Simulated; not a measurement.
# Eu4Si8Ir8, PBE: a self-consistent calculation at fixed positions

Program: an electronic-structure code (development build), plane waves with its own PAW datasets. The cell is a slab in vacuum. It was generated, and needn't be a real material.

## Input

Lengths are in Å, energies in eV and positions fractional. Keys for the starting density, mixing and convergence are left out.

```yaml
crystal:
  lattice:
    - [4.129642, 0.0, 0.0]
    - [0.095186, 4.224713, 0.0]
    - [0.0, 0.0, 30.561109]
  atoms:
    - { symbol: Eu, position: [0.458223, 0.484713, 0.142962] }
    - { symbol: Eu, position: [0.983141, 0.037079, 0.309923] }
    - { symbol: Eu, position: [0.468939, 0.557771, 0.47245] }
    - { symbol: Eu, position: [0.977604, 0.116498, 0.638919] }
    - { symbol: Si, position: [0.469836, 0.420962, 0.019712] }
    - { symbol: Si, position: [0.955655, 0.978857, 0.195644] }
    - { symbol: Si, position: [0.468362, 0.522435, 0.350502] }
    - { symbol: Si, position: [0.97027, 0.066576, 0.518211] }
    - { symbol: Si, position: [0.92952, 0.949694, 0.102452] }
    - { symbol: Si, position: [0.446313, 0.521505, 0.266613] }
    - { symbol: Si, position: [0.998241, 0.068714, 0.427779] }
    - { symbol: Si, position: [0.509387, 0.634253, 0.602193] }
    - { symbol: Ir, position: [0.963092, 0.437623, 0.06321] }
    - { symbol: Ir, position: [0.456285, 0.98009, 0.225879] }
    - { symbol: Ir, position: [0.972266, 0.510268, 0.39285] }
    - { symbol: Ir, position: [0.491499, 0.109072, 0.561885] }
    - { symbol: Ir, position: [0.473926, 0.946989, 0.066383] }
    - { symbol: Ir, position: [0.934009, 0.516626, 0.229728] }
    - { symbol: Ir, position: [0.480509, 0.031556, 0.39945] }
    - { symbol: Ir, position: [0.993909, 0.597319, 0.556192] }
kpoints:
  mp_grid: { grid: [4, 4, 1], shift: [0.0, 0.5, 0.0] }
magnetization:
  spin_polarized: false
scf:
  occupations: { method: fermi_dirac }
  lower_state_search: "off"
hamiltonian:
  pseudopotentials: { kind: paw }
  xc: pbe
basis:
  ecutwfc: 420
```

## Result

- Free energy: -135622.5903 eV per cell, -6781.1295 eV per atom (its zero depends on the PAW datasets)
- Energy extrapolated to zero smearing: -135620.7949 eV per cell
- Valence electrons: 236
- k-points at the start of the run: 8
- Spin: not polarised

Electrons near each atom are the smooth valence density's integral over a sphere (radii in Å: Eu 1.40, Si 1.40, Ir 1.40). The spheres may overlap, only waves up to 11 Å⁻¹ are summed, and the values aren't ionic charges.

| Atom | Electrons |
|---|---|
| Eu 1 | 14.74 |
| Eu 2 | 14.75 |
| Eu 3 | 14.75 |
| Eu 4 | 14.75 |
| Si 5 | 3.38 |
| Si 6 | 4.32 |
| Si 7 | 3.66 |
| Si 8 | 3.82 |
| Si 9 | 4.08 |
| Si 10 | 4.03 |
| Si 11 | 4.53 |
| Si 12 | 3.70 |
| Ir 13 | 16.09 |
| Ir 14 | 16.36 |
| Ir 15 | 16.28 |
| Ir 16 | 16.13 |
| Ir 17 | 16.17 |
| Ir 18 | 16.35 |
| Ir 19 | 16.29 |
| Ir 20 | 16.13 |

Long-wave Fourier components of the smooth valence density, as its integral over the cell times exp(-iG·r), in electrons:

| h k l | d, Å | Re | Im |
|---|---|---|---|
| 0 0 1 | 30.561 | -50.8 | -86.6 |
| 0 0 2 | 15.281 | 25.2 | -43.3 |
| 0 0 3 | 10.187 | -3.55 | -1.12 |
| 0 0 4 | 7.640 | -14.4 | -26.9 |
| 0 0 5 | 6.112 | 25.4 | -24.8 |
| 0 0 6 | 5.093 | -47.5 | -36.8 |
| 0 0 7 | 4.366 | -18.9 | 20.3 |
| 0 1 0 | 4.225 | -2.72 | -7.57 |
| 0 1 1 | 4.185 | -0.60 | 9.90 |
| 0 1 -1 | 4.185 | -11.5 | -4.27 |
| 1 0 0 | 4.129 | -0.61 | 1.00 |
| 1 0 1 | 4.091 | -8.96 | 7.81 |
| 1 0 -1 | 4.091 | -7.82 | -8.21 |
| 0 1 2 | 4.072 | -20.6 | 4.03 |

This state isn't known to be the ground state.
